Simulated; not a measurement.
# Hg2Mn2Cs2Se6, r2SCAN: a self-consistent calculation at fixed positions

Program: an electronic-structure code (development build), plane waves with its own PAW datasets. The cell is a known structure type with other elements put in, at an estimated volume. It was generated, and needn't be a real material.

## Input

Lengths are in Å, energies in eV and positions fractional. Keys for the starting density, mixing and convergence are left out.

```yaml
crystal:
  lattice:
    - [4.173719, 0.0, 0.0]
    - [2.086859, -7.711064, 0.0]
    - [0.0, 0.0, -10.825129]
  atoms:
    - { symbol: Hg, position: [0.45454, 0.09092, 0.75] }
    - { symbol: Hg, position: [0.54546, 0.90908, 0.25] }
    - { symbol: Mn, position: [0.0, 0.0, 0.0] }
    - { symbol: Mn, position: [0.0, 0.0, 0.5] }
    - { symbol: Cs, position: [0.74311, 0.51378, 0.75] }
    - { symbol: Cs, position: [0.25689, 0.48622, 0.25] }
    - { symbol: Se, position: [0.37732, 0.24536, 0.95434] }
    - { symbol: Se, position: [0.62268, 0.75464, 0.45434] }
    - { symbol: Se, position: [0.62268, 0.75464, 0.04566] }
    - { symbol: Se, position: [0.37732, 0.24536, 0.54566] }
    - { symbol: Se, position: [0.06084, 0.87832, 0.75] }
    - { symbol: Se, position: [0.93916, 0.12168, 0.25] }
kpoints:
  mp_grid: { grid: [5, 3, 2], shift: [0.5, 0.5, 0.0] }
magnetization:
  spin_polarized: false
scf:
  occupations: { method: fermi_dirac }
  lower_state_search: "off"
hamiltonian:
  pseudopotentials: { kind: paw }
  xc: r2scan
basis:
  ecutwfc: 500
```

## Result

- Free energy: -79705.2566 eV per cell, -6642.1047 eV per atom (its zero depends on the PAW datasets)
- Energy extrapolated to zero smearing: -79704.9320 eV per cell
- Valence electrons: 184
- k-points at the start of the run: 16
- Spin: not polarised

Electrons near each atom are the smooth valence density's integral over a sphere (radii in Å: Hg 1.40, Mn 1.40, Cs 1.40, Se 1.40). The spheres may overlap, only waves up to 11 Å⁻¹ are summed, and the values aren't ionic charges.

| Atom | Electrons |
|---|---|
| Hg 1 | 18.73 |
| Hg 2 | 18.73 |
| Mn 3 | 13.75 |
| Mn 4 | 13.75 |
| Cs 5 | 6.68 |
| Cs 6 | 6.68 |
| Se 7 | 14.96 |
| Se 8 | 14.96 |
| Se 9 | 14.96 |
| Se 10 | 14.96 |
| Se 11 | 15.00 |
| Se 12 | 15.00 |

Long-wave Fourier components of the smooth valence density, as its integral over the cell times exp(-iG·r), in electrons:

| h k l | d, Å | Re | Im |
|---|---|---|---|
| 0 1 0 | 7.711 | 67.7 | 0.00 |
| 0 1 1 | 6.281 | 14.3 | 0.00 |
| 0 1 -1 | 6.281 | -14.3 | 0.00 |
| 0 0 2 | 5.413 | -0.86 | 0.00 |
| 0 1 2 | 4.430 | -9.41 | 0.00 |
| 0 1 -2 | 4.430 | -9.41 | 0.00 |
| 1 0 0 | 4.029 | -18.6 | 0.00 |
| 1 1 0 | 4.029 | -18.6 | 0.00 |
| 0 2 0 | 3.856 | -4.67 | 0.00 |
| 1 0 1 | 3.776 | 18.6 | 0.00 |
| 1 0 -1 | 3.776 | -18.6 | 0.00 |
| 1 1 1 | 3.776 | -18.6 | 0.00 |
| 1 1 -1 | 3.776 | 18.6 | 0.00 |
| 0 2 1 | 3.632 | 3.89 | 0.00 |

This state isn't known to be the ground state.
